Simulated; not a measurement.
# Li4Cr2Cl8, r2SCAN: a self-consistent calculation at fixed positions

Program: an electronic-structure code (development build), plane waves with its own PAW datasets. The cell is a crystal's, with a point defect. It was generated, and needn't be a real material.

## Input

Lengths are in Å, energies in eV and positions fractional. Keys for the starting density, mixing and convergence are left out.

```yaml
crystal:
  lattice:
    - [-7.335161, -0.058157, 0.104246]
    - [3.255737, -3.655932, 4.892975]
    - [-3.398148, 3.519508, 4.887268]
  atoms:
    - { symbol: Li, position: [0.738343, 0.807793, 0.813412] }
    - { symbol: Li, position: [0.245656, 0.175193, 0.195261] }
    - { symbol: Li, position: [0.012575, 0.489011, 0.489144] }
    - { symbol: Li, position: [0.507632, 0.518698, 0.487681] }
    - { symbol: Cr, position: [0.490066, 0.992025, 0.48896] }
    - { symbol: Cl, position: [0.993887, 0.489189, 0.006348] }
    - { symbol: Cr, position: [0.004015, 0.276406, 0.760491] }
    - { symbol: Cl, position: [0.497659, 0.758257, 0.270344] }
    - { symbol: Cl, position: [0.017889, 0.746392, 0.228971] }
    - { symbol: Cl, position: [0.487174, 0.245364, 0.729288] }
    - { symbol: Cl, position: [0.992574, 0.25943, 0.265357] }
    - { symbol: Cl, position: [0.528755, 0.268754, 0.252099] }
    - { symbol: Cl, position: [0.01069, 0.750725, 0.739711] }
    - { symbol: Cl, position: [0.517541, 0.761705, 0.740311] }
kpoints:
  mp_grid: { grid: [4, 3, 3], shift: [0.0, 0.0, 0.0] }
magnetization:
  spin_polarized: false
scf:
  occupations: { method: fermi_dirac }
  lower_state_search: "off"
hamiltonian:
  pseudopotentials: { kind: paw }
  xc: r2scan
basis:
  ecutwfc: 500
```

## Result

- Free energy: -16260.6928 eV per cell, -1161.4781 eV per atom (its zero depends on the PAW datasets)
- Energy extrapolated to zero smearing: -16260.4337 eV per cell
- Valence electrons: 96
- k-points at the start of the run: 19
- Spin: not polarised

Electrons near each atom are the smooth valence density's integral over a sphere (radii in Å: Li 1.40, Cr 1.40, Cl 1.28). The spheres may overlap, only waves up to 11 Å⁻¹ are summed, and the values aren't ionic charges.

| Atom | Electrons |
|---|---|
| Li 1 | 3.94 |
| Li 2 | 3.31 |
| Li 3 | 3.00 |
| Li 4 | 2.97 |
| Cr 5 | 13.19 |
| Cl 6 | 6.39 |
| Cr 7 | 12.93 |
| Cl 8 | 6.32 |
| Cl 9 | 6.28 |
| Cl 10 | 6.25 |
| Cl 11 | 6.33 |
| Cl 12 | 6.36 |
| Cl 13 | 6.30 |
| Cl 14 | 6.36 |

Long-wave Fourier components of the smooth valence density, as its integral over the cell times exp(-iG·r), in electrons:

| h k l | d, Å | Re | Im |
|---|---|---|---|
| 1 0 1 | 5.921 | 17.0 | 7.71 |
| 0 1 0 | 5.889 | 1.30 | -5.58 |
| 1 -1 0 | 5.775 | -17.3 | 6.67 |
| 0 0 1 | 5.735 | -10.9 | 4.89 |
| 1 0 0 | 5.415 | 0.03 | -0.63 |
| 1 -1 1 | 4.893 | -0.49 | 0.93 |
| 0 1 1 | 4.887 | -9.63 | -2.22 |
| 1 1 1 | 3.702 | 8.74 | -2.74 |
| 2 -1 1 | 3.648 | -20.4 | -4.12 |
| 0 1 -1 | 3.613 | -12.4 | 0.21 |
| 1 -1 -1 | 3.558 | 14.7 | -1.30 |
| 1 -2 0 | 3.460 | -8.35 | -3.14 |
| 1 0 2 | 3.455 | -14.5 | -1.25 |
| 2 0 1 | 3.247 | -12.0 | 4.26 |

This state isn't known to be the ground state.
